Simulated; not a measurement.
# Co3Ti, a composed functional: a self-consistent calculation at fixed positions

Program: an electronic-structure code (development build), plane waves with its own PAW datasets. The cell matches entry 1523987 of the Crystallography Open Database, at 0.999 times its volume per atom.

## Input

Lengths are in Å, energies in eV and positions fractional. Keys for the starting density, mixing and convergence are left out.

```yaml
crystal:
  lattice:
    - [3.612231, 0.0, 0.0]
    - [0.0, 3.612231, 0.0]
    - [0.0, 0.0, 3.612231]
  atoms:
    - { symbol: Co, position: [0.0, 0.5, 0.5], spin: 3.0 }
    - { symbol: Co, position: [0.5, 0.0, 0.5], spin: 3.0 }
    - { symbol: Co, position: [0.5, 0.5, 0.0], spin: 3.0 }
    - { symbol: Ti, position: [0.0, 0.0, 0.0], spin: 1.0 }
kpoints:
  mp_grid: { grid: [5, 5, 5], shift: [0, 0, 0] }
magnetization:
  spin_polarized: true
scf:
  occupations: { method: fermi_dirac }
hamiltonian:
  pseudopotentials: { kind: paw }
  xc:
    exchange: pbe
    correlation: pbe
    exx: [{ coeff: 0.199, omega: 0.705 }, { coeff: 0.039 }]
basis:
  ecutwfc: 420
```

## Result

- Free energy: -17873.8788 eV per cell, -4468.4697 eV per atom (its zero depends on the PAW datasets)
- Energy extrapolated to zero smearing: -17873.8461 eV per cell
- Valence electrons: 63
- k-points at the start of the run: 10
- Spin: collinear
- Total spin moment of the cell: about 2.9 μB

Electrons near each atom are the smooth valence density's integral over a sphere (radii in Å: Co 1.39, Ti 1.40). The spheres may overlap, only waves up to 11 Å⁻¹ are summed, and the values aren't ionic charges. The spin moments are the program's own, from other spheres that don't overlap.

| Atom | Electrons | Spin moment, μB |
|---|---|---|
| Co 1 | 16.95 | 1.46 |
| Co 2 | 16.95 | 1.46 |
| Co 3 | 16.95 | 1.46 |
| Ti 4 | 11.35 | -0.83 |

Long-wave Fourier components of the smooth valence density, as its integral over the cell times exp(-iG·r), in electrons:

| h k l | d, Å | Re | Im |
|---|---|---|---|
| 0 0 1 | 3.612 | -5.39 | 0.00 |
| 0 1 0 | 3.612 | -5.39 | 0.00 |
| 1 0 0 | 3.612 | -5.39 | 0.00 |
| 0 1 1 | 2.554 | -5.19 | 0.00 |
| 0 1 -1 | 2.554 | -5.19 | 0.00 |
| 1 0 1 | 2.554 | -5.19 | 0.00 |
| 1 0 -1 | 2.554 | -5.19 | 0.00 |
| 1 1 0 | 2.554 | -5.19 | 0.00 |
| 1 -1 0 | 2.554 | -5.19 | 0.00 |
| 1 1 1 | 2.086 | 34.7 | 0.00 |
| 1 1 -1 | 2.086 | 34.7 | 0.00 |
| 1 -1 1 | 2.086 | 34.7 | 0.00 |
| 1 -1 -1 | 2.086 | 34.7 | 0.00 |
| 0 0 2 | 1.806 | 30.1 | 0.00 |

This state isn't known to be the ground state.
